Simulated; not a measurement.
# F6KVCs2, HSE06: a self-consistent calculation at fixed positions

Program: an electronic-structure code (development build), plane waves with its own PAW datasets. The cell matches entry 1534152 of the Crystallography Open Database, at 1.032 times its volume per atom.

## Input

Lengths are in Å, energies in eV and positions fractional. Keys for the starting density, mixing and convergence are left out.

```yaml
crystal:
  lattice:
    - [0.0, 4.571055, 4.571055]
    - [4.571055, 0.0, 4.571055]
    - [4.571055, 4.571055, 0.0]
  atoms:
    - { symbol: F, position: [0.785, 0.215, 0.215] }
    - { symbol: F, position: [0.215, 0.785, 0.215] }
    - { symbol: F, position: [0.215, 0.785, 0.785] }
    - { symbol: F, position: [0.785, 0.215, 0.785] }
    - { symbol: F, position: [0.215, 0.215, 0.785] }
    - { symbol: F, position: [0.785, 0.785, 0.215] }
    - { symbol: K, position: [0.5, 0.5, 0.5] }
    - { symbol: V, position: [0.0, 0.0, 0.0] }
    - { symbol: Cs, position: [0.25, 0.25, 0.25] }
    - { symbol: Cs, position: [0.75, 0.75, 0.75] }
kpoints:
  mp_grid: { grid: [2, 2, 2], shift: [0, 0, 0] }
magnetization:
  spin_polarized: false
scf:
  occupations: { method: fermi_dirac, width: 0.016 }
hamiltonian:
  pseudopotentials: { kind: paw }
  xc: hse06
basis:
  ecutwfc: 420
```

## Result

The hybrid ran on the mesh above. Its free energy and density were then corrected to a 4×4×4 mesh, by adding the change that a PBE run showed between the two meshes.

- Free energy: -20660.6814 eV per cell, -2066.0681 eV per atom (its zero depends on the PAW datasets)
- Valence electrons: 82
- k-points at the start of the run: 3
- Spin: not polarised

Electrons near each atom are the smooth valence density's integral over a sphere (radii in Å: F 0.96, K 1.40, V 1.40, Cs 1.40). The spheres may overlap, only waves up to 11 Å⁻¹ are summed, and the values aren't ionic charges.

| Atom | Electrons |
|---|---|
| F 1 | 6.75 |
| F 2 | 6.75 |
| F 3 | 6.75 |
| F 4 | 6.75 |
| F 5 | 6.75 |
| F 6 | 6.75 |
| K 7 | 7.88 |
| V 8 | 12.72 |
| Cs 9 | 6.70 |
| Cs 10 | 6.70 |

Long-wave Fourier components of the smooth valence density, as its integral over the cell times exp(-iG·r), in electrons:

| h k l | d, Å | Re | Im |
|---|---|---|---|
| 0 0 1 | 5.278 | 12.2 | 0.00 |
| 0 1 0 | 5.278 | 12.2 | 0.00 |
| 1 0 0 | 5.278 | 12.2 | 0.00 |
| 1 1 1 | 5.278 | 12.2 | 0.00 |
| 0 1 1 | 4.571 | 20.2 | 0.00 |
| 1 0 1 | 4.571 | 20.2 | 0.00 |
| 1 1 0 | 4.571 | 20.2 | 0.00 |
| 0 1 -1 | 3.232 | 11.5 | 0.00 |
| 1 0 -1 | 3.232 | 11.5 | 0.00 |
| 1 1 2 | 3.232 | 11.5 | 0.00 |
| 1 -1 0 | 3.232 | 11.5 | 0.00 |
| 1 2 1 | 3.232 | 11.5 | 0.00 |
| 2 1 1 | 3.232 | 11.5 | 0.00 |
| 0 1 2 | 2.756 | 1.12 | 0.00 |

This state isn't known to be the ground state.
